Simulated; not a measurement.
# BaAlGeHCd2V6, a composed functional: a self-consistent calculation at fixed positions

Program: an electronic-structure code (development build), plane waves with its own PAW datasets. The cell is a stack of two films. It was generated, and needn't be a real material.

## Input

Lengths are in Å, energies in eV and positions fractional. Keys for the starting density, mixing and convergence are left out.

```yaml
crystal:
  lattice:
    - [4.527463, 0.067615, -0.009026]
    - [0.073957, 5.085301, -0.055074]
    - [-0.027958, -0.155959, 14.53323]
  atoms:
    - { symbol: Ba, position: [0.27504, 0.727398, 0.119068] }
    - { symbol: Al, position: [0.774872, 0.227074, 0.044307] }
    - { symbol: Ge, position: [0.756585, 0.166359, 0.209443] }
    - { symbol: H, position: [0.736944, 0.578668, 0.044715] }
    - { symbol: Cd, position: [0.389509, 0.267089, 0.36549] }
    - { symbol: Cd, position: [0.384586, 0.306593, 0.711114] }
    - { symbol: V, position: [0.37185, 0.759675, 0.521751] }
    - { symbol: V, position: [0.393286, 0.766456, 0.905056] }
    - { symbol: V, position: [0.890896, 0.778791, 0.354816] }
    - { symbol: V, position: [0.907867, 0.799386, 0.720466] }
    - { symbol: V, position: [0.854916, 0.251872, 0.540753] }
    - { symbol: V, position: [0.876094, 0.295713, 0.895651] }
kpoints:
  mp_grid: { grid: [4, 4, 2], shift: [0.5, 0.5, 0.5] }
magnetization:
  spin_polarized: false
scf:
  occupations: { method: fermi_dirac, width: 0.0129 }
  lower_state_search: "off"
hamiltonian:
  pseudopotentials: { kind: paw }
  xc: { exchange: r2scan, correlation: pbesol }
basis:
  ecutwfc: 500
```

## Result

- Free energy: -44898.5495 eV per cell, -3741.5458 eV per atom (its zero depends on the PAW datasets)
- Energy extrapolated to zero smearing: -44898.5444 eV per cell
- Valence electrons: 146
- k-points at the start of the run: 16
- Spin: not polarised

Electrons near each atom are the smooth valence density's integral over a sphere (radii in Å: Ba 1.40, Al 1.40, Ge 1.40, H 0.66, Cd 1.40, V 1.40). The spheres may overlap, only waves up to 11 Å⁻¹ are summed, and the values aren't ionic charges.

| Atom | Electrons |
|---|---|
| Ba 1 | 7.38 |
| Al 2 | 2.30 |
| Ge 3 | 12.86 |
| H 4 | 0.65 |
| Cd 5 | 18.57 |
| Cd 6 | 18.55 |
| V 7 | 11.39 |
| V 8 | 11.47 |
| V 9 | 11.43 |
| V 10 | 11.38 |
| V 11 | 11.40 |
| V 12 | 11.68 |

Long-wave Fourier components of the smooth valence density, as its integral over the cell times exp(-iG·r), in electrons:

| h k l | d, Å | Re | Im |
|---|---|---|---|
| 0 0 1 | 14.531 | -18.1 | 5.87 |
| 0 0 2 | 7.265 | -11.4 | 14.3 |
| 0 1 0 | 5.083 | 0.72 | -17.2 |
| 0 0 3 | 4.843 | 6.12 | -1.58 |
| 0 1 -1 | 4.830 | 2.71 | 16.7 |
| 0 1 1 | 4.766 | -4.32 | -1.15 |
| 1 0 0 | 4.526 | -10.2 | 0.54 |
| 1 0 -1 | 4.325 | -3.83 | 5.09 |
| 1 0 1 | 4.317 | 13.0 | 5.85 |
| 0 1 -2 | 4.207 | -4.14 | 16.3 |
| 0 1 2 | 4.123 | -2.97 | 12.1 |
| 1 0 -2 | 3.848 | -3.73 | -1.87 |
| 1 0 2 | 3.836 | 3.17 | -8.05 |
| 0 0 4 | 3.633 | -7.70 | 16.1 |

This state isn't known to be the ground state.
